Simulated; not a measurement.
# WOCl4, PBE: a self-consistent calculation at fixed positions

Program: an electronic-structure code (development build), plane waves with its own PAW datasets. The cell matches entry 1537407 of the Crystallography Open Database, at 1.003 times its volume per atom.

## Input

Lengths are in Å, energies in eV and positions fractional. Keys for the starting density, mixing and convergence are left out.

```yaml
crystal:
  lattice:
    - [0.0, 0.0, 3.999338]
    - [4.244604, -4.244604, 1.999669]
    - [4.244604, 4.244604, -1.999669]
  atoms:
    - { symbol: W, position: [0.0, 0.0, 0.0] }
    - { symbol: O, position: [0.545, 0.0, 0.0] }
    - { symbol: Cl, position: [0.3373, 0.8085, 0.3253] }
    - { symbol: Cl, position: [0.1458, 0.6747, 0.8085] }
    - { symbol: Cl, position: [0.8205, 0.1915, 0.6747] }
    - { symbol: Cl, position: [0.012, 0.3253, 0.1915] }
kpoints:
  mp_grid: { grid: [5, 3, 3], shift: [0.5, 0.5, 0.5] }
magnetization:
  spin_polarized: false
scf:
  occupations: { method: fermi_dirac }
  lower_state_search: "off"
hamiltonian:
  pseudopotentials: { kind: paw }
  xc: pbe
basis:
  ecutwfc: 420
```

## Result

- Free energy: -15274.8652 eV per cell, -2545.8109 eV per atom (its zero depends on the PAW datasets)
- Energy extrapolated to zero smearing: -15274.8652 eV per cell
- Valence electrons: 48
- k-points at the start of the run: 23
- Spin: not polarised

Electrons near each atom are the smooth valence density's integral over a sphere (radii in Å: W 1.40, O 0.95, Cl 1.28). The spheres may overlap, only waves up to 11 Å⁻¹ are summed, and the values aren't ionic charges.

| Atom | Electrons |
|---|---|
| W 1 | 12.81 |
| O 2 | 5.70 |
| Cl 3 | 6.23 |
| Cl 4 | 6.23 |
| Cl 5 | 6.23 |
| Cl 6 | 6.23 |

Long-wave Fourier components of the smooth valence density, as its integral over the cell times exp(-iG·r), in electrons:

| h k l | d, Å | Re | Im |
|---|---|---|---|
| 0 0 1 | 6.003 | 15.8 | 0.00 |
| 0 1 0 | 6.003 | 15.8 | 0.00 |
| 0 1 1 | 4.245 | 11.4 | 0.00 |
| 0 1 -1 | 4.245 | 11.4 | 0.00 |
| 1 0 0 | 3.618 | 10.4 | -2.16 |
| 1 0 -1 | 3.618 | 10.4 | -2.16 |
| 1 1 0 | 3.618 | 10.4 | -2.16 |
| 1 1 -1 | 3.618 | 10.4 | -2.16 |
| 0 0 2 | 3.001 | 2.19 | 0.00 |
| 0 2 0 | 3.001 | 2.19 | 0.00 |
| 1 0 1 | 2.753 | 1.55 | 1.70 |
| 1 -1 0 | 2.753 | -6.71 | 6.14 |
| 1 0 -2 | 2.753 | -6.71 | 6.14 |
| 1 1 1 | 2.753 | -6.71 | 6.14 |

This state isn't known to be the ground state.
